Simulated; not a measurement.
# SnK2Cl6, PBE: a self-consistent calculation at fixed positions

Program: an electronic-structure code (development build), plane waves with its own PAW datasets. The cell is a slab in vacuum. It was generated, and needn't be a real material.

## Input

Lengths are in Å, energies in eV and positions fractional. Keys for the starting density, mixing and convergence are left out.

```yaml
crystal:
  lattice:
    - [6.7813, 0.0, 0.0]
    - [3.388728, -5.876109, 0.0]
    - [0.0, 0.0, 21.19635111]
  atoms:
    - { symbol: Sn, position: [0.040308, 0.023818, 0.40101242] }
    - { symbol: K, position: [0.366355, 0.352058, 0.46693585] }
    - { symbol: K, position: [0.049881, 0.050604, 0.59133051] }
    - { symbol: Cl, position: [0.526256, 0.567676, 0.59469408] }
    - { symbol: Cl, position: [0.334628, 0.900201, 0.45770613] }
    - { symbol: Cl, position: [0.884041, 0.854655, 0.44845217] }
    - { symbol: Cl, position: [0.035803, 0.533948, 0.59898758] }
    - { symbol: Cl, position: [0.905628, 0.374219, 0.47093001] }
    - { symbol: Cl, position: [0.550238, 0.043556, 0.59695412] }
kpoints:
  mp_grid: { grid: [3, 3, 1], shift: [0.0, 0.0, 0.0] }
magnetization:
  spin_polarized: false
scf:
  occupations: { method: fermi_dirac }
  lower_state_search: "off"
hamiltonian:
  pseudopotentials: { kind: paw }
  xc: pbe
efield:
  axis: 3
  dipole_correction: true
basis:
  ecutwfc: 420
```

## Result

- Free energy: -15583.7156 eV per cell, -1731.5240 eV per atom (its zero depends on the PAW datasets)
- Energy extrapolated to zero smearing: -15583.6015 eV per cell
- Valence electrons: 74
- k-points at the start of the run: 5
- Spin: not polarised

Electrons near each atom are the smooth valence density's integral over a sphere (radii in Å: Sn 1.40, K 1.40, Cl 1.28). The spheres may overlap, only waves up to 11 Å⁻¹ are summed, and the values aren't ionic charges.

| Atom | Electrons |
|---|---|
| Sn 1 | 12.69 |
| K 2 | 7.80 |
| K 3 | 7.80 |
| Cl 4 | 5.99 |
| Cl 5 | 6.42 |
| Cl 6 | 6.36 |
| Cl 7 | 5.98 |
| Cl 8 | 6.20 |
| Cl 9 | 6.00 |

Long-wave Fourier components of the smooth valence density, as its integral over the cell times exp(-iG·r), in electrons:

| h k l | d, Å | Re | Im |
|---|---|---|---|
| 0 0 1 | 21.196 | -64.3 | 1.64 |
| 0 0 2 | 10.598 | 39.5 | -0.88 |
| 0 0 3 | 7.066 | -10.0 | -3.29 |
| 0 1 0 | 5.876 | 12.9 | -3.93 |
| 1 0 0 | 5.874 | 14.1 | -6.92 |
| 1 1 0 | 5.873 | 8.86 | -5.13 |
| 0 1 1 | 5.662 | -10.8 | -3.11 |
| 0 1 -1 | 5.662 | -9.70 | 10.6 |
| 1 0 1 | 5.661 | -13.4 | -0.33 |
| 1 0 -1 | 5.661 | -9.68 | 12.7 |
| 1 1 1 | 5.660 | -8.13 | -1.59 |
| 1 1 -1 | 5.660 | -5.74 | 9.90 |
| 0 0 4 | 5.299 | -13.2 | 9.85 |
| 0 1 2 | 5.139 | 4.34 | 7.30 |

This state isn't known to be the ground state.
